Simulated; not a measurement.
# NH, a composed functional: a self-consistent calculation at fixed positions

Program: an electronic-structure code (development build), plane waves with its own PAW datasets. The system is an isolated atom, molecule or cluster in a periodic box.

## Input

Lengths are in Å, energies in eV and positions fractional. Keys for the starting density, mixing and convergence are left out.

```yaml
crystal:
  lattice:
    - [10.755998, 0.0, 0.0]
    - [0.0, 11.086701, 0.0]
    - [0.0, 0.0, 11.223413]
  atoms:
    - { symbol: "N", position: [0.518984694, 0.521627446, 0.466182275], spin: 2.0 }
    - { symbol: H, position: [0.481015306, 0.478372554, 0.533817725] }
kpoints:
  mp_grid: { grid: [1, 1, 1], shift: [0.0, 0.0, 0.0] }
magnetization:
  spin_polarized: true
scf:
  occupations: { method: gaussian, width: 0.1562 }
hamiltonian:
  pseudopotentials: { kind: paw }
  xc:
    exchange: { pbe: { weight: 1.0, kappa: 0.79, mu: 0.2388 } }
    correlation: pbe
basis:
  ecutwfc: 420
```

## Result

- Free energy: -397.2931 eV per cell, -198.6465 eV per atom (its zero depends on the PAW datasets)
- Energy extrapolated to zero smearing: -397.2931 eV per cell
- Valence electrons: 6
- k-points at the start of the run: 1
- Spin: collinear
- Total spin moment of the cell: about 2.0 μB

Electrons near each atom are the smooth valence density's integral over a sphere (radii in Å: N 1.02, H 0.66). The spheres may overlap, only waves up to 11 Å⁻¹ are summed, and the values aren't ionic charges. The spin moments are the program's own, from other spheres that don't overlap.

| Atom | Electrons | Spin moment, μB |
|---|---|---|
| N 1 | 4.53 | 0.45 |
| H 2 | 1.04 | -0.01 |

Long-wave Fourier components of the smooth valence density, as its integral over the cell times exp(-iG·r), in electrons:

| h k l | d, Å | Re | Im |
|---|---|---|---|
| 0 0 1 | 11.223 | -5.65 | -0.94 |
| 0 1 0 | 11.087 | -5.73 | 0.60 |
| 1 0 0 | 10.756 | -5.74 | 0.53 |
| 0 1 1 | 7.887 | 5.58 | 0.33 |
| 0 1 -1 | 7.887 | 5.23 | -1.46 |
| 1 0 1 | 7.766 | 5.56 | 0.40 |
| 1 0 -1 | 7.766 | 5.25 | -1.39 |
| 1 1 0 | 7.720 | 5.38 | -1.08 |
| 1 -1 0 | 7.720 | 5.58 | 0.07 |
| 1 1 1 | 6.361 | -5.39 | 0.18 |
| 1 1 -1 | 6.361 | -4.76 | 1.84 |
| 1 -1 1 | 6.361 | -5.25 | -0.94 |
| 1 -1 -1 | 6.361 | -5.29 | 0.80 |
| 0 0 2 | 5.612 | 4.73 | 1.63 |

This state isn't known to be the ground state.
